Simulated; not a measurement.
# Os3F18K3, PBE: a self-consistent calculation at fixed positions

Program: an electronic-structure code (development build), plane waves with its own PAW datasets. The cell is a slab in vacuum. It was generated, and needn't be a real material.

## Input

Lengths are in Å, energies in eV and positions fractional. Keys for the starting density, mixing and convergence are left out.

```yaml
crystal:
  lattice:
    - [5.026517, 0.0, 0.0]
    - [-0.041958, -7.673613, 0.0]
    - [0.0, 0.0, 26.10290545]
  atoms:
    - { symbol: Os, position: [0.892738, 0.325945, 0.39016626] }
    - { symbol: Os, position: [0.779971, 0.805833, 0.51453657] }
    - { symbol: Os, position: [0.626398, 0.296775, 0.64865865] }
    - { symbol: F, position: [0.081893, 0.36529, 0.33108787] }
    - { symbol: F, position: [0.940657, 0.871685, 0.45329149] }
    - { symbol: F, position: [0.808108, 0.325286, 0.58282157] }
    - { symbol: F, position: [0.705284, 0.117157, 0.36565121] }
    - { symbol: F, position: [0.589019, 0.60831, 0.50604732] }
    - { symbol: F, position: [0.438886, 0.107932, 0.61991859] }
    - { symbol: F, position: [0.64343, 0.469814, 0.38089384] }
    - { symbol: F, position: [0.462545, 0.977633, 0.50540709] }
    - { symbol: F, position: [0.28992, 0.469023, 0.63799673] }
    - { symbol: F, position: [0.877374, 0.796934, 0.32563425] }
    - { symbol: F, position: [0.721549, 0.280527, 0.44927524] }
    - { symbol: F, position: [0.574378, 0.76373, 0.58957827] }
    - { symbol: F, position: [0.07719, 0.505622, 0.40471481] }
    - { symbol: F, position: [0.980465, 0.982232, 0.54422602] }
    - { symbol: F, position: [0.78607, 0.494207, 0.67436575] }
    - { symbol: F, position: [0.154898, 0.16504, 0.4019737] }
    - { symbol: F, position: [0.030683, 0.662425, 0.5338287] }
    - { symbol: F, position: [0.876101, 0.115719, 0.66531605] }
    - { symbol: K, position: [0.405111, 0.823434, 0.38803747] }
    - { symbol: K, position: [0.247439, 0.314062, 0.51995496] }
    - { symbol: K, position: [0.079733, 0.804817, 0.64887738] }
kpoints:
  mp_grid: { grid: [4, 3, 1], shift: [0.0, 0.0, 0.0] }
magnetization:
  spin_polarized: false
scf:
  occupations: { method: cold, width: 0.1319 }
  lower_state_search: "off"
hamiltonian:
  pseudopotentials: { kind: paw }
  xc: pbe
efield:
  axis: 3
  dipole_correction: true
  amplitude: -0.218
basis:
  ecutwfc: 420
```

## Result

- Free energy: -53307.7488 eV per cell, -2221.1562 eV per atom (its zero depends on the PAW datasets)
- Energy extrapolated to zero smearing: -53307.7224 eV per cell
- Valence electrons: 201
- k-points at the start of the run: 7
- Spin: not polarised

Electrons near each atom are the smooth valence density's integral over a sphere (radii in Å: Os 1.40, F 0.96, K 1.40). The spheres may overlap, only waves up to 11 Å⁻¹ are summed, and the values aren't ionic charges.

| Atom | Electrons |
|---|---|
| Os 1 | 17.13 |
| Os 2 | 15.90 |
| Os 3 | 15.21 |
| F 4 | 6.71 |
| F 5 | 6.71 |
| F 6 | 6.66 |
| F 7 | 6.66 |
| F 8 | 6.77 |
| F 9 | 6.71 |
| F 10 | 6.87 |
| F 11 | 6.63 |
| F 12 | 6.62 |
| F 13 | 6.49 |
| F 14 | 6.79 |
| F 15 | 6.61 |
| F 16 | 6.88 |
| F 17 | 6.73 |
| F 18 | 6.74 |
| F 19 | 6.75 |
| F 20 | 6.82 |
| F 21 | 6.71 |
| K 22 | 7.78 |
| K 23 | 7.78 |
| K 24 | 7.79 |

Long-wave Fourier components of the smooth valence density, as its integral over the cell times exp(-iG·r), in electrons:

| h k l | d, Å | Re | Im |
|---|---|---|---|
| 0 0 1 | 26.103 | -155 | 5.57 |
| 0 0 2 | 13.052 | 53.1 | -3.53 |
| 0 0 3 | 8.701 | 30.6 | -4.54 |
| 0 1 0 | 7.674 | -7.46 | -15.1 |
| 0 1 1 | 7.362 | 2.63 | 6.87 |
| 0 1 -1 | 7.362 | 1.88 | 4.63 |
| 0 1 2 | 6.615 | 14.3 | 11.6 |
| 0 1 -2 | 6.615 | 3.16 | 19.6 |
| 0 0 4 | 6.526 | -47.5 | 8.38 |
| 0 1 3 | 5.755 | -32.0 | -27.1 |
| 0 1 -3 | 5.755 | -0.39 | -41.7 |
| 0 0 5 | 5.221 | 9.73 | 0.88 |
| 1 0 0 | 5.026 | 18.3 | 40.2 |
| 0 1 4 | 4.971 | 36.4 | 31.3 |

This state isn't known to be the ground state.
